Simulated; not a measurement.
# Se2Ni, PBE +U with spin-orbit coupling: a self-consistent calculation at fixed positions

Program: an electronic-structure code (development build), plane waves with its own PAW datasets. The cell is a known structure type with other elements put in, at an estimated volume. It was generated, and needn't be a real material.

## Input

Lengths are in Å, energies in eV and positions fractional. Keys for the starting density, mixing and convergence are left out.

```yaml
crystal:
  lattice:
    - [3.293057, 0.0, 0.0]
    - [-1.646529, 2.851876, 0.0]
    - [0.0, 0.0, 6.020749]
  atoms:
    - { symbol: Se, position: [0.3333, 0.6667, 0.25] }
    - { symbol: Se, position: [0.6667, 0.3333, 0.75] }
    - { symbol: Ni, position: [0.0, 0.0, 0.0], spin: 2, spin_axis: [0.0, 0.0, 1.0] }
kpoints:
  mp_grid: { grid: [6, 6, 3], shift: [0.0, 0.0, 0.5] }
magnetization:
  noncollinear: true
  spin_orbit: true
scf:
  occupations: { method: fermi_dirac }
hamiltonian:
  pseudopotentials: { kind: paw_fr }
  xc: pbe
  hubbard:
    projectors: all-electron-ortho-atomic
    sites: [{ species: Ni, l: d, u_eff: 4.17 }]
basis:
  ecutwfc: 420
```

## Result

- Free energy: -16777.0619 eV per cell, -5592.3540 eV per atom (its zero depends on the PAW datasets)
- Energy extrapolated to zero smearing: -16777.0395 eV per cell
- Valence electrons: 50
- k-points at the start of the run: 34
- Spin: spinor wavefunctions
- Total spin moment of the cell: about (0.4, -0.2, 0.0) μB

Electrons near each atom are the smooth valence density's integral over a sphere (radii in Å: Se 1.40, Ni 1.38). The spheres may overlap, only waves up to 11 Å⁻¹ are summed, and the values aren't ionic charges. The spin moments are the program's own, under a smooth weight round each atom that overlaps its neighbours', so an atom can show some of a neighbour's spin and they needn't add up to the total.

| Atom | Electrons | Spin moment (x, y, z), μB |
|---|---|---|
| Se 1 | 14.95 | -0.04, 0.02, 0.00 |
| Se 2 | 14.95 | -0.04, 0.02, 0.00 |
| Ni 3 | 17.91 | 0.47, -0.27, 0.00 |

Eigenvalues of the Hubbard occupation matrices (spin and orbital together):

- Ni 3 3d: 0.57 0.57 0.85 0.85 0.98 0.98 0.98 0.98 0.99 0.99

Long-wave Fourier components of the smooth valence density, as the integral over the cell of the density times exp(-iG·r), in electrons:

| h k l | d, Å | Re | Im |
|---|---|---|---|
| 0 0 1 | 6.021 | 16.6 | 0.00 |
| 0 0 2 | 3.010 | -8.04 | 0.00 |
| 0 1 0 | 2.852 | 2.79 | 0.00 |
| 1 0 0 | 2.852 | 2.79 | 0.00 |
| 1 -1 0 | 2.852 | 2.78 | 0.00 |
| 0 1 1 | 2.577 | 29.4 | 0.00 |
| 0 1 -1 | 2.577 | -4.33 | 0.00 |
| 1 0 1 | 2.577 | -4.33 | 0.00 |
| 1 0 -1 | 2.577 | 29.4 | 0.00 |
| 1 -1 1 | 2.577 | 29.4 | 0.00 |
| 1 -1 -1 | 2.577 | -4.33 | 0.00 |
| 0 1 2 | 2.070 | 18.7 | 0.00 |
| 0 1 -2 | 2.070 | 18.8 | 0.00 |
| 1 0 2 | 2.070 | 18.8 | 0.00 |

This state isn't known to be the ground state.
